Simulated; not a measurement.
# Rh4Pr2, PBE: a self-consistent calculation at fixed positions

Program: an electronic-structure code (development build), plane waves with its own PAW datasets. The cell is a known structure type with other elements put in, at an estimated volume. It was generated, and needn't be a real material.

## Input

Lengths are in Å, energies in eV and positions fractional. Keys for the starting density, mixing and convergence are left out.

```yaml
crystal:
  lattice:
    - [2.296172, 3.977085, 0.0]
    - [-2.296172, 3.977085, 0.0]
    - [0.0, 0.0, 5.802683]
  atoms:
    - { symbol: Rh, position: [0.0, 0.0, 0.0], spin: 1, spin_axis: [0.0, 0.0, 1.0] }
    - { symbol: Rh, position: [0.0, 0.0, 0.5], spin: -1, spin_axis: [0.0, 0.0, 1.0] }
    - { symbol: Pr, position: [0.3333, 0.3334, 0.25], spin: 2, spin_axis: [0.0, 0.0, 1.0] }
    - { symbol: Pr, position: [0.6666, 0.6667, 0.75], spin: -2, spin_axis: [0.0, 0.0, 1.0] }
    - { symbol: Rh, position: [0.3333, 0.3334, 0.75], spin: 1, spin_axis: [0.0, 0.0, 1.0] }
    - { symbol: Rh, position: [0.6666, 0.6667, 0.25], spin: -1, spin_axis: [0.0, 0.0, 1.0] }
kpoints:
  mp_grid: { grid: [5, 5, 3], shift: [0.0, 0.0, 0.0] }
magnetization:
  noncollinear: true
  spin_orbit: false
scf:
  occupations: { method: methfessel_paxton, width: 0.0101 }
hamiltonian:
  pseudopotentials: { kind: paw }
  xc: pbe
basis:
  ecutwfc: 420
```

## Result

- Free energy: -39483.7784 eV per cell, -6580.6297 eV per atom (its zero depends on the PAW datasets)
- Energy extrapolated to zero smearing: -39483.7784 eV per cell
- Valence electrons: 94
- k-points at the start of the run: 75 (the crystal's symmetry wasn't imposed)
- Spin: spinor wavefunctions
- Total spin moment of the cell: about (-2.1, 0.0, 0.1) μB

Electrons near each atom are the smooth valence density's integral over a sphere (radii in Å: Rh 1.40, Pr 1.40). The spheres may overlap, only waves up to 11 Å⁻¹ are summed, and the values aren't ionic charges. The spin moments are the program's own, under a smooth weight round each atom that overlaps its neighbours', so an atom can show some of a neighbour's spin and they needn't add up to the total.

| Atom | Electrons | Spin moment (x, y, z), μB |
|---|---|---|
| Rh 1 | 16.19 | 0.27, 0.00, -0.02 |
| Rh 2 | 16.19 | 0.27, 0.00, -0.02 |
| Pr 3 | 10.77 | -1.41, 0.00, 0.10 |
| Pr 4 | 10.77 | -1.41, 0.00, 0.10 |
| Rh 5 | 16.43 | 0.19, 0.00, -0.01 |
| Rh 6 | 16.43 | 0.19, 0.00, -0.01 |

Long-wave Fourier components of the smooth valence density, as the integral over the cell of the density times exp(-iG·r), in electrons:

| h k l | d, Å | Re | Im |
|---|---|---|---|
| 0 1 0 | 3.977 | 5.14 | 0.00 |
| 1 0 0 | 3.977 | 5.14 | 0.00 |
| 1 1 0 | 3.977 | 5.15 | 0.00 |
| 0 1 1 | 3.280 | 8.98 | -0.01 |
| 0 1 -1 | 3.280 | -8.98 | 0.01 |
| 1 0 1 | 3.280 | 8.98 | 0.01 |
| 1 0 -1 | 3.280 | -8.98 | -0.01 |
| 1 1 1 | 3.280 | -8.99 | 0.00 |
| 1 1 -1 | 3.280 | 8.99 | 0.00 |
| 0 0 2 | 2.901 | -10.7 | 0.00 |
| 0 1 2 | 2.344 | 28.5 | 0.00 |
| 0 1 -2 | 2.344 | 28.5 | 0.00 |
| 1 0 2 | 2.344 | 28.5 | 0.00 |
| 1 0 -2 | 2.344 | 28.5 | 0.00 |

This state isn't known to be the ground state. An open f shell has many self-consistent states, and a run often ends in a higher one.
